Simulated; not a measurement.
# O4Na2Cu2, r2SCAN: a self-consistent calculation at fixed positions

Program: an electronic-structure code (development build), plane waves with its own PAW datasets. The cell matches entry 1527508 of the Crystallography Open Database, at 1.017 times its volume per atom.

## Input

Lengths are in Å, energies in eV and positions fractional. Keys for the starting density, mixing and convergence are left out.

```yaml
crystal:
  lattice:
    - [-1.38224753, 5.27622777, 0.0]
    - [6.90978937, -5.27622777, 0.0]
    - [-1.38337396, -0.03376266, 3.19508212]
  atoms:
    - { symbol: O, position: [0.0175, 0.7875, 0.92] }
    - { symbol: O, position: [0.5175, 0.2875, 0.92] }
    - { symbol: O, position: [0.4825, 0.7125, 0.08] }
    - { symbol: O, position: [0.9825, 0.2125, 0.08] }
    - { symbol: Na, position: [0.0, 0.5, 0.5] }
    - { symbol: Na, position: [0.5, 0.0, 0.5] }
    - { symbol: Cu, position: [0.0, 0.0, 0.0] }
    - { symbol: Cu, position: [0.5, 0.5, 0.0] }
kpoints:
  mp_grid: { grid: [6, 4, 6], shift: [0.0, 0.0, 0.0] }
magnetization:
  spin_polarized: true
scf:
  occupations: { method: fermi_dirac }
hamiltonian:
  pseudopotentials: { kind: paw }
  xc: r2scan
basis:
  ecutwfc: 500
```

## Result

- Free energy: -18512.8130 eV per cell, -2314.1016 eV per atom (its zero depends on the PAW datasets)
- Energy extrapolated to zero smearing: -18512.8101 eV per cell
- Valence electrons: 80
- k-points at the start of the run: 76
- Spin: collinear, with every site's spin moment under 0.01 μB

Electrons near each atom are the smooth valence density's integral over a sphere (radii in Å: O 0.95, Na 1.40, Cu 1.40). The spheres may overlap, only waves up to 11 Å⁻¹ are summed, and the values aren't ionic charges.

| Atom | Electrons |
|---|---|
| O 1 | 5.65 |
| O 2 | 5.65 |
| O 3 | 5.65 |
| O 4 | 5.65 |
| Na 5 | 8.45 |
| Na 6 | 8.45 |
| Cu 7 | 19.59 |
| Cu 8 | 19.59 |

Long-wave Fourier components of the smooth valence density, as the integral over the cell of the density times exp(-iG·r), in electrons:

| h k l | d, Å | Re | Im |
|---|---|---|---|
| 1 -1 0 | 5.276 | 21.1 | 0.00 |
| 0 0 1 | 3.195 | 32.1 | 0.00 |
| 1 -1 -1 | 2.746 | 34.2 | 0.00 |
| 1 -1 1 | 2.720 | 49.9 | 0.00 |
| 2 -2 0 | 2.638 | 23.7 | 0.00 |
| 0 2 -1 | 2.469 | 5.21 | 0.00 |
| 1 -3 0 | 2.468 | 5.21 | 0.00 |
| 1 -3 1 | 2.465 | 24.6 | 0.00 |
| 0 2 0 | 2.464 | 24.6 | 0.00 |
| 1 1 -1 | 2.062 | 43.8 | 0.00 |
| 2 -4 0 | 2.061 | 43.8 | 0.00 |
| 2 -4 1 | 2.054 | 16.6 | 0.00 |
| 1 1 0 | 2.053 | 16.6 | 0.00 |
| 2 -2 -1 | 2.045 | 0.32 | 0.00 |

This state isn't known to be the ground state.
